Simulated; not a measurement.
# Na4Al2Pb2, r2SCAN: a self-consistent calculation at fixed positions

Program: an electronic-structure code (development build), plane waves with its own PAW datasets. The cell is a known structure type with other elements put in, at an estimated volume. It was generated, and needn't be a real material.

## Input

Lengths are in Å, energies in eV and positions fractional. Keys for the starting density, mixing and convergence are left out.

```yaml
crystal:
  lattice:
    - [5.072761, 0.0, 0.0]
    - [-2.53638, 4.39314, 0.0]
    - [0.0, 0.0, 10.096878]
  atoms:
    - { symbol: Na, position: [0.3333, 0.6667, 0.5808] }
    - { symbol: Na, position: [0.6666, 0.3333, 0.0808] }
    - { symbol: Na, position: [0.3333, 0.6667, 0.9192] }
    - { symbol: Na, position: [0.6667, 0.3334, 0.4192] }
    - { symbol: Al, position: [0.0, 0.0, 0.25] }
    - { symbol: Al, position: [0.0, 0.0, 0.75] }
    - { symbol: Pb, position: [0.3333, 0.6667, 0.25] }
    - { symbol: Pb, position: [0.6666, 0.3333, 0.75] }
kpoints:
  mp_grid: { grid: [4, 4, 2], shift: [0.0, 0.0, 0.0] }
magnetization:
  spin_polarized: false
scf:
  occupations: { method: fermi_dirac }
  lower_state_search: "off"
hamiltonian:
  pseudopotentials: { kind: paw }
  xc: r2scan
basis:
  ecutwfc: 500
```

## Result

- Free energy: -30877.3008 eV per cell, -3859.6626 eV per atom (its zero depends on the PAW datasets)
- Energy extrapolated to zero smearing: -30877.2284 eV per cell
- Valence electrons: 70
- k-points at the start of the run: 20
- Spin: not polarised

Electrons near each atom are the smooth valence density's integral over a sphere (radii in Å: Na 1.40, Al 1.40, Pb 1.40). The spheres may overlap, only waves up to 11 Å⁻¹ are summed, and the values aren't ionic charges.

| Atom | Electrons |
|---|---|
| Na 1 | 8.24 |
| Na 2 | 8.24 |
| Na 3 | 8.24 |
| Na 4 | 8.24 |
| Al 5 | 1.78 |
| Al 6 | 1.78 |
| Pb 7 | 12.14 |
| Pb 8 | 12.14 |

Long-wave Fourier components of the smooth valence density, as its integral over the cell times exp(-iG·r), in electrons:

| h k l | d, Å | Re | Im |
|---|---|---|---|
| 0 0 2 | 5.048 | -9.03 | 0.00 |
| 1 0 0 | 4.393 | -22.6 | -0.01 |
| 0 1 0 | 4.393 | -22.6 | 0.00 |
| 1 -1 0 | 4.393 | -22.6 | -0.01 |
| 1 0 1 | 4.028 | -4.44 | -0.01 |
| 1 0 -1 | 4.028 | 4.43 | 0.00 |
| 0 1 1 | 4.028 | 4.45 | 0.00 |
| 0 1 -1 | 4.028 | -4.44 | 0.00 |
| 1 -1 1 | 4.028 | 4.44 | 0.00 |
| 1 -1 -1 | 4.028 | -4.44 | 0.00 |
| 1 0 2 | 3.314 | -0.29 | 0.00 |
| 1 0 -2 | 3.314 | -0.28 | 0.00 |
| 0 1 2 | 3.314 | -0.29 | 0.00 |
| 0 1 -2 | 3.314 | -0.29 | 0.00 |

This state isn't known to be the ground state.
